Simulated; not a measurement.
# MgSi15C16, r2SCAN: a self-consistent calculation at fixed positions

Program: an electronic-structure code (development build), plane waves with its own PAW datasets. The cell is a crystal's, with a point defect. It was generated, and needn't be a real material.

## Input

Lengths are in Å, energies in eV and positions fractional. Keys for the starting density, mixing and convergence are left out.

```yaml
crystal:
  lattice:
    - [-4.37511513, 4.37511513, 4.37511513]
    - [4.37511513, -4.37511513, 4.37511513]
    - [4.37511513, 4.37511513, -4.37511513]
  atoms:
    - { symbol: Mg, position: [0.0, 0.0, 0.0] }
    - { symbol: Si, position: [0.0, 0.25, 0.75] }
    - { symbol: Si, position: [0.0, 0.5, 0.5] }
    - { symbol: Si, position: [0.0, 0.75, 0.25] }
    - { symbol: Si, position: [0.25, 0.0, 0.75] }
    - { symbol: Si, position: [0.25, 0.25, 0.5] }
    - { symbol: Si, position: [0.25, 0.5, 0.25] }
    - { symbol: Si, position: [0.25, 0.75, 0.0] }
    - { symbol: Si, position: [0.5, 0.0, 0.5] }
    - { symbol: Si, position: [0.5, 0.25, 0.25] }
    - { symbol: Si, position: [0.5, 0.5, 0.0] }
    - { symbol: Si, position: [0.5, 0.75, 0.75] }
    - { symbol: Si, position: [0.75, 0.0, 0.25] }
    - { symbol: Si, position: [0.75, 0.25, 0.0] }
    - { symbol: Si, position: [0.75, 0.5, 0.75] }
    - { symbol: Si, position: [0.75, 0.75, 0.5] }
    - { symbol: C, position: [0.259860747, 0.259860747, 0.259860747], spin: 0.25 }
    - { symbol: C, position: [0.25, 0.5, 0.0] }
    - { symbol: C, position: [0.25, 0.75, 0.75] }
    - { symbol: C, position: [0.25, 0.0, 0.5] }
    - { symbol: C, position: [0.5, 0.25, 0.0] }
    - { symbol: C, position: [0.5, 0.5, 0.75] }
    - { symbol: C, position: [0.5, 0.75, 0.5] }
    - { symbol: C, position: [0.5, 0.0, 0.25] }
    - { symbol: C, position: [0.75, 0.25, 0.75] }
    - { symbol: C, position: [0.75, 0.5, 0.5] }
    - { symbol: C, position: [0.75, 0.75, 0.25] }
    - { symbol: C, position: [0.740139253, 0.0, 0.0], spin: 0.25 }
    - { symbol: C, position: [0.0, 0.25, 0.5] }
    - { symbol: C, position: [0.0, 0.5, 0.25] }
    - { symbol: C, position: [0.0, 0.740139253, 0.0], spin: 0.25 }
    - { symbol: C, position: [0.0, 0.0, 0.740139253], spin: 0.25 }
kpoints:
  mp_grid: { grid: [3, 3, 3], shift: [0.0, 0.0, 0.0] }
magnetization:
  spin_polarized: true
scf:
  occupations: { method: fermi_dirac }
hamiltonian:
  pseudopotentials: { kind: paw }
  xc: r2scan
basis:
  ecutwfc: 500
total_charge: -1
```

## Result

- Free energy: -15534.2803 eV per cell, -485.4463 eV per atom (its zero depends on the PAW datasets)
- Energy extrapolated to zero smearing: -15534.2027 eV per cell
- Valence electrons: 135
- k-points at the start of the run: 4
- Spin: collinear, with every site's spin moment under 0.01 μB

Electrons near each atom are the smooth valence density's integral over a sphere (radii in Å: Mg 1.40, Si 1.40, C 1.06). The spheres may overlap, only waves up to 11 Å⁻¹ are summed, and the values aren't ionic charges.

| Atom | Electrons |
|---|---|
| Mg 1 | 10.29 |
| Si 2 | 4.54 |
| Si 3 | 4.51 |
| Si 4 | 4.54 |
| Si 5 | 4.54 |
| Si 6 | 4.54 |
| Si 7 | 4.54 |
| Si 8 | 4.54 |
| Si 9 | 4.51 |
| Si 10 | 4.54 |
| Si 11 | 4.51 |
| Si 12 | 4.54 |
| Si 13 | 4.54 |
| Si 14 | 4.54 |
| Si 15 | 4.54 |
| Si 16 | 4.54 |
| C 17 | 4.24 |
| C 18 | 4.27 |
| C 19 | 4.27 |
| C 20 | 4.27 |
| C 21 | 4.27 |
| C 22 | 4.27 |
| C 23 | 4.27 |
| C 24 | 4.27 |
| C 25 | 4.27 |
| C 26 | 4.27 |
| C 27 | 4.27 |
| C 28 | 4.24 |
| C 29 | 4.27 |
| C 30 | 4.27 |
| C 31 | 4.24 |
| C 32 | 4.24 |

Long-wave Fourier components of the smooth valence density, as its integral over the cell times exp(-iG·r), in electrons:

| h k l | d, Å | Re | Im |
|---|---|---|---|
| 0 0 1 | 6.187 | 5.77 | 0.00 |
| 0 1 0 | 6.187 | 5.77 | 0.00 |
| 0 1 -1 | 6.187 | 5.77 | 0.00 |
| 1 0 0 | 6.187 | 5.77 | 0.00 |
| 1 0 -1 | 6.187 | 5.77 | 0.00 |
| 1 -1 0 | 6.187 | 5.77 | 0.00 |
| 1 1 -1 | 4.375 | 5.35 | 0.00 |
| 1 -1 1 | 4.375 | 5.35 | 0.00 |
| 1 -1 -1 | 4.375 | 5.35 | 0.00 |
| 0 1 1 | 3.572 | 5.86 | 0.46 |
| 0 1 -2 | 3.572 | 5.86 | 0.46 |
| 0 2 -1 | 3.572 | 5.86 | -0.46 |
| 1 0 1 | 3.572 | 5.86 | 0.46 |
| 1 0 -2 | 3.572 | 5.86 | 0.46 |

This state isn't known to be the ground state.
